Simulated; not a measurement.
# Pb4O4H4I4, r2SCAN: a self-consistent calculation at fixed positions

Program: an electronic-structure code (development build), plane waves with its own PAW datasets. The cell matches entry 9017629 of the Crystallography Open Database, at 0.975 times its volume per atom.

## Input

Lengths are in Å, energies in eV and positions fractional. Keys for the starting density, mixing and convergence are left out.

```yaml
crystal:
  lattice:
    - [7.75854143, 0.0, 0.0]
    - [0.0, 4.17525822, 0.0]
    - [0.0, 0.0, 10.38425302]
  atoms:
    - { symbol: Pb, position: [0.8194, 0.25, 0.58142] }
    - { symbol: Pb, position: [0.6806, 0.75, 0.08142] }
    - { symbol: Pb, position: [0.3194, 0.25, 0.91858] }
    - { symbol: Pb, position: [0.1806, 0.75, 0.41858] }
    - { symbol: O, position: [0.881, 0.75, 0.473] }
    - { symbol: O, position: [0.619, 0.25, 0.973] }
    - { symbol: O, position: [0.381, 0.75, 0.027] }
    - { symbol: O, position: [0.119, 0.25, 0.527] }
    - { symbol: H, position: [0.76, 0.75, 0.41] }
    - { symbol: H, position: [0.74, 0.25, 0.91] }
    - { symbol: H, position: [0.26, 0.75, 0.09] }
    - { symbol: H, position: [0.24, 0.25, 0.59] }
    - { symbol: I, position: [0.5471, 0.25, 0.3206] }
    - { symbol: I, position: [0.9529, 0.75, 0.8206] }
    - { symbol: I, position: [0.0471, 0.25, 0.1794] }
    - { symbol: I, position: [0.4529, 0.75, 0.6794] }
kpoints:
  mp_grid: { grid: [3, 4, 2], shift: [0.5, 0.5, 0.5] }
magnetization:
  spin_polarized: false
scf:
  occupations: { method: fermi_dirac, width: 0.0107 }
  lower_state_search: "off"
hamiltonian:
  pseudopotentials: { kind: paw }
  xc: r2scan
basis:
  ecutwfc: 500
```

## Result

- Free energy: -80137.6932 eV per cell, -5008.6058 eV per atom (its zero depends on the PAW datasets)
- Energy extrapolated to zero smearing: -80137.6932 eV per cell
- Valence electrons: 152
- k-points at the start of the run: 4
- Spin: not polarised

Electrons near each atom are the smooth valence density's integral over a sphere (radii in Å: Pb 1.40, O 0.95, H 0.66, I 1.40). The spheres may overlap, only waves up to 11 Å⁻¹ are summed, and the values aren't ionic charges.

| Atom | Electrons |
|---|---|
| Pb 1 | 11.83 |
| Pb 2 | 11.83 |
| Pb 3 | 11.83 |
| Pb 4 | 11.83 |
| O 5 | 5.71 |
| O 6 | 5.71 |
| O 7 | 5.71 |
| O 8 | 5.71 |
| H 9 | 0.70 |
| H 10 | 0.70 |
| H 11 | 0.70 |
| H 12 | 0.70 |
| I 13 | 15.12 |
| I 14 | 15.12 |
| I 15 | 15.12 |
| I 16 | 15.12 |

Long-wave Fourier components of the smooth valence density, as its integral over the cell times exp(-iG·r), in electrons:

| h k l | d, Å | Re | Im |
|---|---|---|---|
| 1 0 1 | 6.215 | -9.28 | 0.00 |
| 1 0 -1 | 6.215 | -9.28 | 0.00 |
| 0 0 2 | 5.192 | 9.13 | 0.00 |
| 1 0 2 | 4.315 | 11.7 | 0.00 |
| 1 0 -2 | 4.315 | -11.7 | 0.00 |
| 2 0 0 | 3.879 | 15.7 | 0.00 |
| 0 1 1 | 3.874 | -21.3 | 0.00 |
| 0 1 -1 | 3.874 | 21.3 | 0.00 |
| 2 0 1 | 3.634 | -33.3 | 0.00 |
| 2 0 -1 | 3.634 | 33.3 | 0.00 |
| 1 1 1 | 3.466 | -17.5 | 0.00 |
| 1 1 -1 | 3.466 | -17.5 | 0.00 |
| 1 -1 1 | 3.466 | 17.5 | 0.00 |
| 1 -1 -1 | 3.466 | 17.5 | 0.00 |

This state isn't known to be the ground state.
